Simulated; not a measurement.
# Mn2Ge2O6, r2SCAN: a self-consistent calculation at fixed positions

Program: an electronic-structure code (development build), plane waves with its own PAW datasets. The cell is strained, with displaced atoms. It was generated, and needn't be a real material.

## Input

Lengths are in Å, energies in eV and positions fractional. Keys for the starting density, mixing and convergence are left out.

```yaml
crystal:
  lattice:
    - [5.022734, -0.026799, -0.026883]
    - [-2.534576, 4.353328, 0.016132]
    - [-2.544699, 1.463, 4.809914]
  atoms:
    - { symbol: Mn, position: [0.387393, 0.613411, 0.112334] }
    - { symbol: Mn, position: [0.644312, 0.369082, 0.888601] }
    - { symbol: Ge, position: [0.124745, 0.818747, 0.450828] }
    - { symbol: Ge, position: [0.831827, 0.180051, 0.526104] }
    - { symbol: O, position: [0.576672, 0.804011, 0.73033] }
    - { symbol: O, position: [0.20971, 0.031982, 0.723191] }
    - { symbol: O, position: [0.957002, 0.430521, 0.743115] }
    - { symbol: O, position: [0.40961, 0.201452, 0.24501] }
    - { symbol: O, position: [0.805143, 0.940591, 0.291374] }
    - { symbol: O, position: [0.030256, 0.545105, 0.297177] }
kpoints:
  mp_grid: { grid: [4, 4, 4], shift: [0.0, 0.0, 0.0] }
magnetization:
  spin_polarized: false
scf:
  occupations: { method: tetrahedron }
  lower_state_search: "off"
hamiltonian:
  pseudopotentials: { kind: paw }
  xc: r2scan
basis:
  ecutwfc: 500
```

## Result

- Free energy: -19819.7392 eV per cell, -1981.9739 eV per atom (its zero depends on the PAW datasets)
- Valence electrons: 94
- k-points at the start of the run: 36
- Spin: not polarised

Electrons near each atom are the smooth valence density's integral over a sphere (radii in Å: Mn 1.40, Ge 1.40, O 0.95). The spheres may overlap, only waves up to 11 Å⁻¹ are summed, and the values aren't ionic charges.

| Atom | Electrons |
|---|---|
| Mn 1 | 14.44 |
| Mn 2 | 14.40 |
| Ge 3 | 14.81 |
| Ge 4 | 14.35 |
| O 5 | 5.73 |
| O 6 | 5.70 |
| O 7 | 5.83 |
| O 8 | 5.77 |
| O 9 | 5.85 |
| O 10 | 5.92 |

Long-wave Fourier components of the smooth valence density, as its integral over the cell times exp(-iG·r), in electrons:

| h k l | d, Å | Re | Im |
|---|---|---|---|
| 0 0 1 | 4.795 | -7.74 | -1.31 |
| 1 -1 -1 | 4.191 | 2.44 | 4.21 |
| 0 1 0 | 4.154 | -4.47 | -0.84 |
| 1 0 0 | 4.134 | 0.76 | 3.32 |
| 1 0 -1 | 3.722 | -13.8 | -0.49 |
| 0 1 1 | 3.718 | -10.2 | -1.22 |
| 1 -1 0 | 3.717 | -12.1 | -1.55 |
| 1 -1 -2 | 2.790 | -30.6 | 5.04 |
| 0 1 -1 | 2.768 | -28.6 | -2.01 |
| 1 0 1 | 2.754 | -32.9 | -1.77 |
| 1 -2 -1 | 2.519 | 24.0 | -1.81 |
| 2 -1 -1 | 2.511 | 24.7 | -0.68 |
| 1 1 0 | 2.495 | 22.6 | 0.63 |
| 1 0 -2 | 2.405 | 13.5 | -3.97 |

This state isn't known to be the ground state.
